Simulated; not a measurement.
# Ge4La2, PBE: a self-consistent calculation at fixed positions

Program: an electronic-structure code (development build), plane waves with its own PAW datasets. The cell is a known structure type with other elements put in, then strained and with its atoms displaced. It was generated, and needn't be a real material.

## Input

Lengths are in Å, energies in eV and positions fractional. Keys for the starting density, mixing and convergence are left out.

```yaml
crystal:
  lattice:
    - [0.177468, 4.307942, 4.178025]
    - [4.296841, 0.23829, 4.117203]
    - [4.488983, 4.439263, 0.046147]
  atoms:
    - { symbol: Ge, position: [0.62151, 0.635116, 0.580375] }
    - { symbol: Ge, position: [0.119062, 0.63661, 0.598151] }
    - { symbol: Ge, position: [0.606609, 0.609497, 0.148202] }
    - { symbol: Ge, position: [0.60453, 0.159996, 0.622864] }
    - { symbol: La, position: [0.012797, 0.003392, 0.011482] }
    - { symbol: La, position: [0.273331, 0.242037, 0.252933] }
kpoints:
  mp_grid: { grid: [4, 4, 4], shift: [0.0, 0.0, 0.5] }
magnetization:
  spin_polarized: false
scf:
  occupations: { method: fermi_dirac, width: 0.0273 }
  lower_state_search: "off"
hamiltonian:
  pseudopotentials: { kind: paw }
  xc: pbe
basis:
  ecutwfc: 420
```

## Result

- Free energy: -29682.5369 eV per cell, -4947.0895 eV per atom (its zero depends on the PAW datasets)
- Energy extrapolated to zero smearing: -29682.5312 eV per cell
- Valence electrons: 78
- k-points at the start of the run: 32
- Spin: not polarised

Electrons near each atom are the smooth valence density's integral over a sphere (radii in Å: Ge 1.40, La 1.40). The spheres may overlap, only waves up to 11 Å⁻¹ are summed, and the values aren't ionic charges.

| Atom | Electrons |
|---|---|
| Ge 1 | 12.78 |
| Ge 2 | 12.76 |
| Ge 3 | 12.78 |
| Ge 4 | 12.79 |
| La 5 | 8.20 |
| La 6 | 8.20 |

Long-wave Fourier components of the smooth valence density, as its integral over the cell times exp(-iG·r), in electrons:

| h k l | d, Å | Re | Im |
|---|---|---|---|
| 1 1 1 | 5.050 | -10.0 | -10.2 |
| 0 0 1 | 4.976 | -14.6 | 3.69 |
| 1 0 0 | 4.786 | -12.6 | 7.21 |
| 0 1 0 | 4.692 | -11.0 | 8.28 |
| 0 1 1 | 4.292 | 6.40 | -0.77 |
| 1 0 1 | 4.242 | 3.01 | 0.46 |
| 1 1 0 | 4.123 | 3.30 | 0.14 |
| 1 1 2 | 3.156 | 9.24 | -3.55 |
| 2 1 1 | 2.995 | 7.75 | -3.92 |
| 1 0 -1 | 2.981 | 7.70 | -3.09 |
| 1 2 1 | 2.966 | 7.92 | 2.29 |
| 0 1 -1 | 2.919 | 7.05 | -5.09 |
| 1 -1 0 | 2.895 | 7.81 | -4.25 |
| 1 2 2 | 2.641 | 14.4 | -16.2 |

This state isn't known to be the ground state.
